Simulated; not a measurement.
# Ge4Br8, a composed functional: a self-consistent calculation at fixed positions

Program: an electronic-structure code (development build), plane waves with its own PAW datasets. The cell is a known structure type with other elements put in, at an estimated volume. It was generated, and needn't be a real material.

## Input

Lengths are in Å, energies in eV and positions fractional. Keys for the starting density, mixing and convergence are left out.

```yaml
crystal:
  lattice:
    - [8.995397, 0.0, 0.0]
    - [0.0, 7.666898, 0.0]
    - [0.0, 0.0, 4.530008]
  atoms:
    - { symbol: Ge, position: [0.087, 0.265, 0.25] }
    - { symbol: Ge, position: [0.913, 0.735, 0.75] }
    - { symbol: Ge, position: [0.587, 0.235, 0.75] }
    - { symbol: Ge, position: [0.413, 0.765, 0.25] }
    - { symbol: Br, position: [0.07, 0.86, 0.25] }
    - { symbol: Br, position: [0.93, 0.14, 0.75] }
    - { symbol: Br, position: [0.57, 0.64, 0.75] }
    - { symbol: Br, position: [0.43, 0.36, 0.25] }
    - { symbol: Br, position: [0.83, 0.48, 0.25] }
    - { symbol: Br, position: [0.17, 0.52, 0.75] }
    - { symbol: Br, position: [0.33, 0.02, 0.75] }
    - { symbol: Br, position: [0.67, 0.98, 0.25] }
kpoints:
  mp_grid: { grid: [2, 3, 4], shift: [0.5, 0.0, 0.5] }
magnetization:
  spin_polarized: false
scf:
  occupations: { method: cold, width: 0.1537 }
  lower_state_search: "off"
hamiltonian:
  pseudopotentials: { kind: paw }
  xc:
    exchange: { pbe: { weight: 1.0, kappa: 0.977, mu: 0.159 } }
    correlation: lda
basis:
  ecutwfc: 420
```

## Result

- Free energy: -39542.3555 eV per cell, -3295.1963 eV per atom (its zero depends on the PAW datasets)
- Energy extrapolated to zero smearing: -39542.3555 eV per cell
- Valence electrons: 112
- k-points at the start of the run: 4
- Spin: not polarised

Electrons near each atom are the smooth valence density's integral over a sphere (radii in Å: Ge 1.40, Br 1.40). The spheres may overlap, only waves up to 11 Å⁻¹ are summed, and the values aren't ionic charges.

| Atom | Electrons |
|---|---|
| Ge 1 | 12.28 |
| Ge 2 | 12.28 |
| Ge 3 | 12.28 |
| Ge 4 | 12.28 |
| Br 5 | 6.08 |
| Br 6 | 6.08 |
| Br 7 | 6.08 |
| Br 8 | 6.08 |
| Br 9 | 6.06 |
| Br 10 | 6.06 |
| Br 11 | 6.06 |
| Br 12 | 6.06 |

Long-wave Fourier components of the smooth valence density, as the integral over the cell of the density times exp(-iG·r), in electrons:

| h k l | d, Å | Re | Im |
|---|---|---|---|
| 1 1 0 | 5.835 | -1.79 | 0.00 |
| 1 -1 0 | 5.835 | -1.79 | 0.00 |
| 2 0 0 | 4.498 | 22.8 | 0.00 |
| 1 0 1 | 4.046 | -14.9 | 0.00 |
| 1 0 -1 | 4.046 | 14.9 | 0.00 |
| 2 1 0 | 3.879 | -26.4 | 0.00 |
| 2 -1 0 | 3.879 | 26.4 | 0.00 |
| 0 2 0 | 3.833 | -29.2 | 0.00 |
| 1 1 1 | 3.578 | -25.6 | 0.00 |
| 1 1 -1 | 3.578 | 25.6 | 0.00 |
| 1 -1 1 | 3.578 | 25.6 | 0.00 |
| 1 -1 -1 | 3.578 | -25.6 | 0.00 |
| 1 2 0 | 3.527 | 6.93 | 0.00 |
| 1 -2 0 | 3.527 | -6.93 | 0.00 |

This state isn't known to be the ground state.
